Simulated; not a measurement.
# Ti2F6, r2SCAN: a self-consistent calculation at fixed positions

Program: an electronic-structure code (development build), plane waves with its own PAW datasets. The cell is a known structure type with other elements put in, at an estimated volume. It was generated, and needn't be a real material.

## Input

Lengths are in Å, energies in eV and positions fractional. Keys for the starting density, mixing and convergence are left out.

```yaml
crystal:
  lattice:
    - [3.85623111, 0.0, 0.0]
    - [0.0, 3.85623111, 0.0]
    - [0.0, 0.0, 7.71246221]
  atoms:
    - { symbol: Ti, position: [0.0, 0.0, 0.0], spin: -1.3 }
    - { symbol: Ti, position: [0.0, 0.0, 0.5], spin: -1.3 }
    - { symbol: F, position: [0.5, 0.0, 0.0] }
    - { symbol: F, position: [0.5, 0.0, 0.5] }
    - { symbol: F, position: [0.0, 0.5, 0.0] }
    - { symbol: F, position: [0.0, 0.5, 0.5] }
    - { symbol: F, position: [0.0, 0.0, 0.25] }
    - { symbol: F, position: [0.0, 0.0, 0.75] }
kpoints:
  mp_grid: { grid: [5, 5, 3], shift: [0.5, 0.5, 0.5] }
magnetization:
  spin_polarized: true
scf:
  occupations: { method: fermi_dirac, width: 0.08 }
hamiltonian:
  pseudopotentials: { kind: paw }
  xc: r2scan
basis:
  ecutwfc: 500
```

## Result

- Free energy: -9878.9499 eV per cell, -1234.8687 eV per atom (its zero depends on the PAW datasets)
- Energy extrapolated to zero smearing: -9878.9129 eV per cell
- Valence electrons: 66
- k-points at the start of the run: 38 (the crystal's symmetry wasn't imposed)
- Spin: collinear
- Total spin moment of the cell: about -2.0 μB

Electrons near each atom are the smooth valence density's integral over a sphere (radii in Å: Ti 1.40, F 0.96). The spheres may overlap, only waves up to 11 Å⁻¹ are summed, and the values aren't ionic charges. The spin moments are the program's own, from other spheres that don't overlap.

| Atom | Electrons | Spin moment, μB |
|---|---|---|
| Ti 1 | 11.86 | -0.71 |
| Ti 2 | 11.86 | -0.71 |
| F 3 | 6.80 | 0.00 |
| F 4 | 6.80 | 0.00 |
| F 5 | 6.80 | 0.00 |
| F 6 | 6.80 | 0.00 |
| F 7 | 6.81 | 0.00 |
| F 8 | 6.81 | 0.00 |

Long-wave Fourier components of the smooth valence density, as its integral over the cell times exp(-iG·r), in electrons:

| h k l | d, Å | Re | Im |
|---|---|---|---|
| 0 1 0 | 3.856 | 29.0 | 0.00 |
| 1 0 0 | 3.856 | 29.0 | 0.00 |
| 0 0 2 | 3.856 | 28.9 | 0.00 |
| 1 1 0 | 2.727 | 2.92 | 0.00 |
| 1 -1 0 | 2.727 | 2.92 | 0.00 |
| 0 1 2 | 2.727 | 2.89 | 0.00 |
| 0 1 -2 | 2.727 | 2.89 | 0.00 |
| 1 0 2 | 2.727 | 2.89 | 0.00 |
| 1 0 -2 | 2.727 | 2.89 | 0.00 |
| 1 1 1 | 2.571 | -0.09 | 0.00 |
| 1 1 -1 | 2.571 | -0.09 | 0.00 |
| 1 -1 1 | 2.571 | 0.09 | 0.00 |
| 1 -1 -1 | 2.571 | 0.09 | 0.00 |
| 1 1 2 | 2.226 | -15.7 | 0.00 |

This state isn't known to be the ground state.
